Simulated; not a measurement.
# F6SnCu, r2SCAN: a self-consistent calculation at fixed positions

Program: an electronic-structure code (development build), plane waves with its own PAW datasets. The cell matches entry 8103869 of the Crystallography Open Database, at 1.044 times its volume per atom.

## Input

Lengths are in Å, energies in eV and positions fractional. Keys for the starting density, mixing and convergence are left out.

```yaml
crystal:
  lattice:
    - [5.58272607, 0.0, 0.0]
    - [-2.29707417, 4.64166695, 0.0]
    - [-0.23475246, -3.11371652, 4.33096993]
  atoms:
    - { symbol: F, position: [0.748, 0.118, 0.871] }
    - { symbol: F, position: [0.252, 0.882, 0.129] }
    - { symbol: F, position: [0.737, 0.876, 0.266] }
    - { symbol: F, position: [0.263, 0.124, 0.734] }
    - { symbol: Sn, position: [0.5, 0.0, 0.5] }
    - { symbol: Cu, position: [0.0, 0.0, 0.0], spin: 1.0 }
    - { symbol: F, position: [0.25, 0.497, 0.364] }
    - { symbol: F, position: [0.75, 0.503, 0.636] }
kpoints:
  mp_grid: { grid: [4, 5, 4], shift: [0.0, 0.5, 0.5] }
magnetization:
  spin_polarized: true
scf:
  occupations: { method: fermi_dirac }
hamiltonian:
  pseudopotentials: { kind: paw }
  xc: r2scan
basis:
  ecutwfc: 500
```

## Result

- Free energy: -17529.9497 eV per cell, -2191.2437 eV per atom (its zero depends on the PAW datasets)
- Energy extrapolated to zero smearing: -17529.9468 eV per cell
- Valence electrons: 75
- k-points at the start of the run: 40
- Spin: collinear
- Total spin moment of the cell: about 1.0 μB

Electrons near each atom are the smooth valence density's integral over a sphere (radii in Å: F 0.96, Sn 1.40, Cu 1.40). The spheres may overlap, only waves up to 11 Å⁻¹ are summed, and the values aren't ionic charges. The spin moments are the program's own, from other spheres that don't overlap.

| Atom | Electrons | Spin moment, μB |
|---|---|---|
| F 1 | 6.76 | 0.04 |
| F 2 | 6.76 | 0.04 |
| F 3 | 6.75 | 0.01 |
| F 4 | 6.75 | 0.01 |
| Sn 5 | 12.73 | 0.00 |
| Cu 6 | 18.48 | 0.81 |
| F 7 | 6.76 | 0.04 |
| F 8 | 6.76 | 0.04 |

Long-wave Fourier components of the smooth valence density, as its integral over the cell times exp(-iG·r), in electrons:

| h k l | d, Å | Re | Im |
|---|---|---|---|
| 1 0 0 | 4.697 | 4.85 | 0.00 |
| 0 1 -1 | 4.377 | 5.06 | 0.00 |
| 0 0 1 | 4.331 | 5.27 | 0.00 |
| 1 -1 0 | 4.272 | 5.89 | 0.00 |
| 1 0 -1 | 3.930 | 31.1 | 0.00 |
| 0 1 0 | 3.769 | 30.2 | 0.00 |
| 1 -1 1 | 3.766 | 30.1 | 0.00 |
| 1 1 -1 | 2.833 | 18.2 | 0.00 |
| 2 -1 0 | 2.775 | 15.6 | 0.00 |
| 1 0 1 | 2.747 | 16.2 | 0.00 |
| 0 1 -2 | 2.667 | 9.10 | 0.00 |
| 1 -1 -1 | 2.620 | 5.08 | 0.00 |
| 1 -2 1 | 2.589 | 5.72 | 0.00 |
| 2 0 -1 | 2.448 | 8.31 | 0.00 |

This state isn't known to be the ground state.
